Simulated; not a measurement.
# O6EuNb2, PBE: a self-consistent calculation at fixed positions

Program: an electronic-structure code (development build), plane waves with its own PAW datasets. The cell is a known structure type with other elements put in, then strained and with its atoms displaced. It was generated, and needn't be a real material.

## Input

Lengths are in Å, energies in eV and positions fractional. Keys for the starting density, mixing and convergence are left out.

```yaml
crystal:
  lattice:
    - [3.77863, -0.0316, -0.042739]
    - [-0.0316, 3.984198, -0.012411]
    - [-0.08594, -0.024955, 8.002703]
  atoms:
    - { symbol: O, position: [0.004344, 0.496857, 0.21966] }
    - { symbol: O, position: [0.019607, 0.513358, 0.763805] }
    - { symbol: O, position: [0.523231, 0.521585, 0.50696] }
    - { symbol: O, position: [0.486428, 0.493738, 0.005998] }
    - { symbol: Eu, position: [0.985994, 0.995115, 0.992939] }
    - { symbol: O, position: [0.487773, 0.995743, 0.208387] }
    - { symbol: O, position: [0.494026, 0.994283, 0.769188] }
    - { symbol: Nb, position: [0.517745, 0.513416, 0.264216] }
    - { symbol: Nb, position: [0.517005, 0.495901, 0.742004] }
kpoints:
  mp_grid: { grid: [5, 5, 3], shift: [0.5, 0.5, 0.0] }
magnetization:
  spin_polarized: false
scf:
  occupations: { method: fermi_dirac }
  lower_state_search: "off"
hamiltonian:
  pseudopotentials: { kind: paw }
  xc: pbe
basis:
  ecutwfc: 420
```

## Result

- Free energy: -21279.3336 eV per cell, -2364.3704 eV per atom (its zero depends on the PAW datasets)
- Energy extrapolated to zero smearing: -21278.9720 eV per cell
- Valence electrons: 79
- k-points at the start of the run: 38
- Spin: not polarised

Electrons near each atom are the smooth valence density's integral over a sphere (radii in Å: O 0.95, Eu 1.40, Nb 1.40). The spheres may overlap, only waves up to 11 Å⁻¹ are summed, and the values aren't ionic charges.

| Atom | Electrons |
|---|---|
| O 1 | 5.84 |
| O 2 | 5.86 |
| O 3 | 5.78 |
| O 4 | 5.74 |
| Eu 5 | 14.69 |
| O 6 | 5.75 |
| O 7 | 5.77 |
| Nb 8 | 12.10 |
| Nb 9 | 12.33 |

Long-wave Fourier components of the smooth valence density, as its integral over the cell times exp(-iG·r), in electrons:

| h k l | d, Å | Re | Im |
|---|---|---|---|
| 0 0 1 | 8.001 | 17.5 | 1.01 |
| 0 0 2 | 4.000 | -14.0 | -1.53 |
| 0 1 0 | 3.984 | -15.3 | 2.03 |
| 1 0 0 | 3.778 | -14.9 | 1.76 |
| 0 1 -1 | 3.575 | 12.3 | -0.99 |
| 0 1 1 | 3.557 | 12.7 | -0.02 |
| 1 0 -1 | 3.446 | 10.9 | -0.77 |
| 1 0 1 | 3.387 | 11.2 | -0.15 |
| 0 1 -2 | 2.832 | 13.3 | -0.97 |
| 0 1 2 | 2.814 | 12.9 | 0.56 |
| 1 0 -2 | 2.777 | 12.3 | -0.49 |
| 1 -1 0 | 2.764 | 12.4 | -0.15 |
| 1 1 0 | 2.719 | 11.9 | -1.11 |
| 1 0 2 | 2.717 | 11.6 | 2.02 |

This state isn't known to be the ground state.
